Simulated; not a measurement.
# NSnCa3, PBE: a self-consistent calculation at fixed positions

Program: an electronic-structure code (development build), plane waves with its own PAW datasets. The cell matches entry 1527235 of the Crystallography Open Database, at 1.018 times its volume per atom.

## Input

Lengths are in Å, energies in eV and positions fractional. Keys for the starting density, mixing and convergence are left out.

```yaml
crystal:
  lattice:
    - [4.975697, 0.0, 0.0]
    - [0.0, 4.975697, 0.0]
    - [0.0, 0.0, 4.975697]
  atoms:
    - { symbol: "N", position: [0.0, 0.0, 0.0] }
    - { symbol: Sn, position: [0.5, 0.5, 0.5] }
    - { symbol: Ca, position: [0.0, 0.5, 0.5] }
    - { symbol: Ca, position: [0.5, 0.0, 0.5] }
    - { symbol: Ca, position: [0.5, 0.5, 0.0] }
kpoints:
  mp_grid: { grid: [4, 4, 4], shift: [0.0, 0.0, 0.0] }
magnetization:
  spin_polarized: false
scf:
  occupations: { method: fermi_dirac, width: 0.0546 }
  lower_state_search: "off"
hamiltonian:
  pseudopotentials: { kind: paw }
  xc: pbe
basis:
  ecutwfc: 420
```

## Result

- Free energy: -11850.7110 eV per cell, -2370.1422 eV per atom (its zero depends on the PAW datasets)
- Energy extrapolated to zero smearing: -11850.6990 eV per cell
- Valence electrons: 49
- k-points at the start of the run: 10
- Spin: not polarised

Electrons near each atom are the smooth valence density's integral over a sphere (radii in Å: N 1.02, Sn 1.40, Ca 1.40). The spheres may overlap, only waves up to 11 Å⁻¹ are summed, and the values aren't ionic charges.

| Atom | Electrons |
|---|---|
| N 1 | 4.25 |
| Sn 2 | 13.21 |
| Ca 3 | 8.79 |
| Ca 4 | 8.79 |
| Ca 5 | 8.79 |

Long-wave Fourier components of the smooth valence density, as its integral over the cell times exp(-iG·r), in electrons:

| h k l | d, Å | Re | Im |
|---|---|---|---|
| 0 0 1 | 4.976 | -14.6 | 0.00 |
| 0 1 0 | 4.976 | -14.6 | 0.00 |
| 1 0 0 | 4.976 | -14.6 | 0.00 |
| 0 1 1 | 3.518 | 7.05 | 0.00 |
| 0 1 -1 | 3.518 | 7.05 | 0.00 |
| 1 0 1 | 3.518 | 7.05 | 0.00 |
| 1 0 -1 | 3.518 | 7.05 | 0.00 |
| 1 1 0 | 3.518 | 7.05 | 0.00 |
| 1 -1 0 | 3.518 | 7.05 | 0.00 |
| 1 1 1 | 2.873 | 11.6 | 0.00 |
| 1 1 -1 | 2.873 | 11.6 | 0.00 |
| 1 -1 1 | 2.873 | 11.6 | 0.00 |
| 1 -1 -1 | 2.873 | 11.6 | 0.00 |
| 0 0 2 | 2.488 | 23.5 | 0.00 |

This state isn't known to be the ground state.
